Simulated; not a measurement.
# Ba2WO6Fe, a composed functional: a self-consistent calculation at fixed positions

Program: an electronic-structure code (development build), plane waves with its own PAW datasets. The cell is a slab in vacuum. It was generated, and needn't be a real material.

## Input

Lengths are in Å, energies in eV and positions fractional. Keys for the starting density, mixing and convergence are left out.

```yaml
crystal:
  lattice:
    - [5.786573, 0.0, 0.0]
    - [-2.722637, 4.89597, 0.0]
    - [0.0, 0.0, 14.078028]
  atoms:
    - { symbol: Ba, position: [0.55986, 0.401587, 0.202635] }
    - { symbol: Ba, position: [0.198811, 0.788815, 0.046987] }
    - { symbol: W, position: [0.872097, 0.080384, 0.123901] }
    - { symbol: O, position: [0.009334, 0.94531, 0.214092] }
    - { symbol: O, position: [0.197431, 0.306679, 0.033443] }
    - { symbol: O, position: [0.688378, 0.266002, 0.036418] }
    - { symbol: O, position: [0.501426, 0.886673, 0.192382] }
    - { symbol: O, position: [0.058388, 0.414485, 0.207406] }
    - { symbol: O, position: [0.750384, 0.814482, 0.041806] }
    - { symbol: Fe, position: [0.207946, 0.783147, 0.288313] }
kpoints:
  mp_grid: { grid: [4, 4, 1], shift: [0.0, 0.5, 0.0] }
magnetization:
  spin_polarized: false
scf:
  occupations: { method: methfessel_paxton, width: 0.0904 }
  lower_state_search: "off"
hamiltonian:
  pseudopotentials: { kind: paw }
  xc: { exchange: { rpbe: 0.66, slater: 0.34 }, correlation: pbesol }
basis:
  ecutwfc: 420
```

## Result

- Free energy: -29902.2866 eV per cell, -2990.2287 eV per atom (its zero depends on the PAW datasets)
- Energy extrapolated to zero smearing: -29902.2907 eV per cell
- Valence electrons: 86
- k-points at the start of the run: 8
- Spin: not polarised

Electrons near each atom are the smooth valence density's integral over a sphere (radii in Å: Ba 1.40, W 1.40, O 0.95, Fe 1.40). The spheres may overlap, only waves up to 11 Å⁻¹ are summed, and the values aren't ionic charges.

| Atom | Electrons |
|---|---|
| Ba 1 | 7.39 |
| Ba 2 | 7.40 |
| W 3 | 13.38 |
| O 4 | 5.72 |
| O 5 | 5.50 |
| O 6 | 5.49 |
| O 7 | 5.63 |
| O 8 | 5.60 |
| O 9 | 5.75 |
| Fe 10 | 15.34 |

Long-wave Fourier components of the smooth valence density, as its integral over the cell times exp(-iG·r), in electrons:

| h k l | d, Å | Re | Im |
|---|---|---|---|
| 0 0 1 | 14.078 | 40.2 | -57.6 |
| 0 0 2 | 7.039 | -11.9 | -31.3 |
| 1 0 0 | 5.057 | 11.8 | -6.34 |
| 1 -1 0 | 4.905 | -9.53 | 4.07 |
| 0 1 0 | 4.896 | 12.5 | 7.68 |
| 1 0 1 | 4.759 | -3.22 | -0.55 |
| 1 0 -1 | 4.759 | 12.6 | 16.7 |
| 0 0 3 | 4.693 | 1.35 | 2.13 |
| 1 -1 1 | 4.632 | 5.12 | 18.1 |
| 1 -1 -1 | 4.632 | 2.68 | -0.90 |
| 0 1 1 | 4.624 | 15.7 | -15.8 |
| 0 1 -1 | 4.624 | -2.77 | 2.25 |
| 1 0 2 | 4.107 | 9.78 | 7.46 |
| 1 0 -2 | 4.107 | -15.0 | 15.7 |

This state isn't known to be the ground state.
